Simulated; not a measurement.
# Nb4C2S2, PBEsol +U: a self-consistent calculation at fixed positions

Program: an electronic-structure code (development build), plane waves with its own PAW datasets. The cell is a known structure type with other elements put in, then strained and with its atoms displaced. It was generated, and needn't be a real material.

## Input

Lengths are in Å, energies in eV and positions fractional. Keys for the starting density, mixing and convergence are left out.

```yaml
crystal:
  lattice:
    - [1.625094, 2.841659, -0.076416]
    - [-1.65293, 2.857731, -0.059766]
    - [-0.058092, -0.274329, 11.988541]
  atoms:
    - { symbol: Nb, position: [0.334089, 0.336612, 0.097091] }
    - { symbol: Nb, position: [0.651976, 0.667234, 0.601018] }
    - { symbol: Nb, position: [0.358799, 0.304803, 0.401201] }
    - { symbol: Nb, position: [0.667499, 0.660152, 0.901194] }
    - { symbol: C, position: [0.994881, 0.999729, 0.997442] }
    - { symbol: C, position: [0.006581, 0.989062, 0.500558] }
    - { symbol: S, position: [0.653854, 0.680233, 0.245986] }
    - { symbol: S, position: [0.319309, 0.33127, 0.746735] }
kpoints:
  mp_grid: { grid: [6, 6, 2], shift: [0.5, 0.5, 0.5] }
magnetization:
  spin_polarized: true
scf:
  occupations: { method: fermi_dirac }
hamiltonian:
  pseudopotentials: { kind: paw }
  xc: pbesol
  hubbard:
    projectors: all-electron-ortho-atomic
    sites: [{ species: Nb, l: d, u_eff: 0.9 }]
    double_counting: amf
basis:
  ecutwfc: 420
```

## Result

- Free energy: -20252.0006 eV per cell, -2531.5001 eV per atom (its zero depends on the PAW datasets)
- Energy extrapolated to zero smearing: -20251.9353 eV per cell
- Valence electrons: 72
- k-points at the start of the run: 36
- Spin: collinear, with every site's spin moment under 0.01 μB

Electrons near each atom are the smooth valence density's integral over a sphere (radii in Å: Nb 1.40, C 1.06, S 1.32). The spheres may overlap, only waves up to 11 Å⁻¹ are summed, and the values aren't ionic charges.

| Atom | Electrons |
|---|---|
| Nb 1 | 11.55 |
| Nb 2 | 11.57 |
| Nb 3 | 11.52 |
| Nb 4 | 11.56 |
| C 5 | 3.95 |
| C 6 | 3.94 |
| S 7 | 5.56 |
| S 8 | 5.59 |

Long-wave Fourier components of the smooth valence density, as its integral over the cell times exp(-iG·r), in electrons:

| h k l | d, Å | Re | Im |
|---|---|---|---|
| 0 0 1 | 11.978 | 0.20 | 0.32 |
| 0 0 2 | 5.989 | 11.3 | -0.38 |
| 0 0 3 | 3.993 | 0.57 | -0.01 |
| 0 0 4 | 2.994 | -11.3 | 0.72 |
| 0 1 0 | 2.853 | -9.67 | -0.29 |
| 1 1 0 | 2.847 | -10.0 | -0.34 |
| 1 0 0 | 2.828 | -11.8 | 0.08 |
| 1 1 -1 | 2.800 | -9.04 | -0.03 |
| 0 1 -1 | 2.785 | 7.44 | 1.09 |
| 1 0 -1 | 2.773 | 9.02 | -0.46 |
| 0 1 1 | 2.767 | -9.71 | -0.53 |
| 1 1 1 | 2.741 | 8.67 | 0.32 |
| 1 0 1 | 2.733 | -6.90 | 0.60 |
| 1 1 -2 | 2.619 | 2.76 | 0.68 |

This state isn't known to be the ground state.
